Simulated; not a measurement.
# Cd3Sm, r2SCAN: a self-consistent calculation at fixed positions

Program: an electronic-structure code (development build), plane waves with its own PAW datasets. The cell is a crystal's, with a point defect. It was generated, and needn't be a real material.

## Input

Lengths are in Å, energies in eV and positions fractional. Keys for the starting density, mixing and convergence are left out.

```yaml
crystal:
  lattice:
    - [4.605969, 0.094235, -0.013896]
    - [0.094235, 4.525954, -0.040531]
    - [-0.013556, -0.039539, 4.363361]
  atoms:
    - { symbol: Cd, position: [0.018267, 0.510313, 0.49232] }
    - { symbol: Cd, position: [0.485617, 0.98896, 0.464598] }
    - { symbol: Cd, position: [0.523756, 0.462623, 0.029358] }
    - { symbol: Sm, position: [0.954148, 0.981158, 0.971462] }
kpoints:
  mp_grid: { grid: [4, 4, 4], shift: [0.0, 0.0, 0.5] }
magnetization:
  spin_polarized: false
scf:
  occupations: { method: fermi_dirac, width: 0.058 }
  lower_state_search: standard
hamiltonian:
  pseudopotentials: { kind: paw }
  xc: r2scan
basis:
  ecutwfc: 500
```

## Result

- Free energy: -33057.9534 eV per cell, -8264.4884 eV per atom (its zero depends on the PAW datasets)
- Energy extrapolated to zero smearing: -33057.9113 eV per cell
- Valence electrons: 76
- k-points at the start of the run: 32
- Spin: not polarised

Electrons near each atom are the smooth valence density's integral over a sphere (radii in Å: Cd 1.40, Sm 1.40). The spheres may overlap, only waves up to 11 Å⁻¹ are summed, and the values aren't ionic charges.

| Atom | Electrons |
|---|---|
| Cd 1 | 18.84 |
| Cd 2 | 18.85 |
| Cd 3 | 18.86 |
| Sm 4 | 13.79 |

Long-wave Fourier components of the smooth valence density, as the integral over the cell of the density times exp(-iG·r), in electrons:

| h k l | d, Å | Re | Im |
|---|---|---|---|
| 1 0 0 | 4.603 | -5.12 | 2.48 |
| 0 1 0 | 4.522 | -4.42 | -0.23 |
| 0 0 1 | 4.363 | -4.82 | -5.32 |
| 1 1 0 | 3.295 | -5.32 | 5.23 |
| 1 0 -1 | 3.175 | -4.87 | 0.94 |
| 0 1 -1 | 3.168 | -3.62 | -5.69 |
| 1 -1 0 | 3.162 | -6.02 | -3.32 |
| 1 0 1 | 3.158 | -5.71 | 13.9 |
| 0 1 1 | 3.112 | -4.66 | -2.31 |
| 1 1 -1 | 2.651 | 43.3 | 1.41 |
| 1 1 1 | 2.608 | 41.4 | 5.82 |
| 1 -1 1 | 2.571 | 40.5 | -1.07 |
| 1 -1 -1 | 2.550 | 42.3 | -5.98 |
| 2 0 0 | 2.301 | 36.8 | -0.16 |

This state isn't known to be the ground state. Spin polarisation was switched off, and a magnetic state may lie much lower.
